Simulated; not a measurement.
# Sr3Co2Cl2O5, a composed functional: a self-consistent calculation at fixed positions

Program: an electronic-structure code (development build), plane waves with its own PAW datasets. The cell is a slab in vacuum. It was generated, and needn't be a real material.

## Input

Lengths are in Å, energies in eV and positions fractional. Keys for the starting density, mixing and convergence are left out.

```yaml
crystal:
  lattice:
    - [3.865391, 0.0, 0.0]
    - [-0.065173, 3.9425, 0.0]
    - [0.0, 0.0, 27.19472886]
  atoms:
    - { symbol: Sr, position: [0.610228, 0.578356, 0.38187766] }
    - { symbol: Sr, position: [0.562381, 0.590757, 0.52885886] }
    - { symbol: Sr, position: [0.048621, 0.132583, 0.68743943] }
    - { symbol: Co, position: [0.117619, 0.187328, 0.31377574] }
    - { symbol: Co, position: [0.031402, 0.117939, 0.45907034] }
    - { symbol: Cl, position: [0.579233, 0.605956, 0.64350292] }
    - { symbol: Cl, position: [0.063627, 0.111175, 0.56822489] }
    - { symbol: O, position: [0.081995, 0.115328, 0.38737483] }
    - { symbol: O, position: [0.635782, 0.142766, 0.31256057] }
    - { symbol: O, position: [0.151379, 0.635467, 0.32037404] }
    - { symbol: O, position: [0.558049, 0.10157, 0.45990513] }
    - { symbol: O, position: [0.075237, 0.649446, 0.46875676] }
kpoints:
  mp_grid: { grid: [5, 5, 1], shift: [0.0, 0.0, 0.0] }
magnetization:
  spin_polarized: false
scf:
  occupations: { method: fermi_dirac }
  lower_state_search: "off"
hamiltonian:
  pseudopotentials: { kind: paw }
  xc: { exchange: r2scan, correlation: pbe }
efield:
  axis: 3
  dipole_correction: true
  amplitude: -0.016
basis:
  ecutwfc: 500
```

## Result

- Free energy: -25942.9180 eV per cell, -2161.9098 eV per atom (its zero depends on the PAW datasets)
- Energy extrapolated to zero smearing: -25942.7105 eV per cell
- Valence electrons: 108
- k-points at the start of the run: 13
- Spin: not polarised

Electrons near each atom are the smooth valence density's integral over a sphere (radii in Å: Sr 1.40, Co 1.39, Cl 1.28, O 0.95). The spheres may overlap, only waves up to 11 Å⁻¹ are summed, and the values aren't ionic charges.

| Atom | Electrons |
|---|---|
| Sr 1 | 8.06 |
| Sr 2 | 8.08 |
| Sr 3 | 7.96 |
| Co 4 | 17.08 |
| Co 5 | 17.17 |
| Cl 6 | 6.30 |
| Cl 7 | 6.33 |
| O 8 | 5.62 |
| O 9 | 5.58 |
| O 10 | 5.63 |
| O 11 | 5.69 |
| O 12 | 5.68 |

Long-wave Fourier components of the smooth valence density, as its integral over the cell times exp(-iG·r), in electrons:

| h k l | d, Å | Re | Im |
|---|---|---|---|
| 0 0 1 | 27.195 | -75.4 | -24.9 |
| 0 0 2 | 13.597 | 12.5 | 27.8 |
| 0 0 3 | 9.065 | 18.5 | -11.0 |
| 0 0 4 | 6.799 | -0.19 | -2.18 |
| 0 0 5 | 5.439 | -28.0 | -4.29 |
| 0 0 6 | 4.532 | 24.7 | 20.2 |
| 0 1 0 | 3.942 | 13.6 | -22.8 |
| 0 1 1 | 3.902 | -21.2 | 7.33 |
| 0 1 -1 | 3.902 | 2.86 | 18.0 |
| 0 0 7 | 3.885 | 6.07 | -24.1 |
| 1 0 0 | 3.865 | 23.0 | -10.4 |
| 1 0 1 | 3.826 | -23.0 | -4.25 |
| 1 0 -1 | 3.826 | -6.72 | 13.9 |
| 0 1 2 | 3.787 | 14.3 | 12.8 |

This state isn't known to be the ground state.
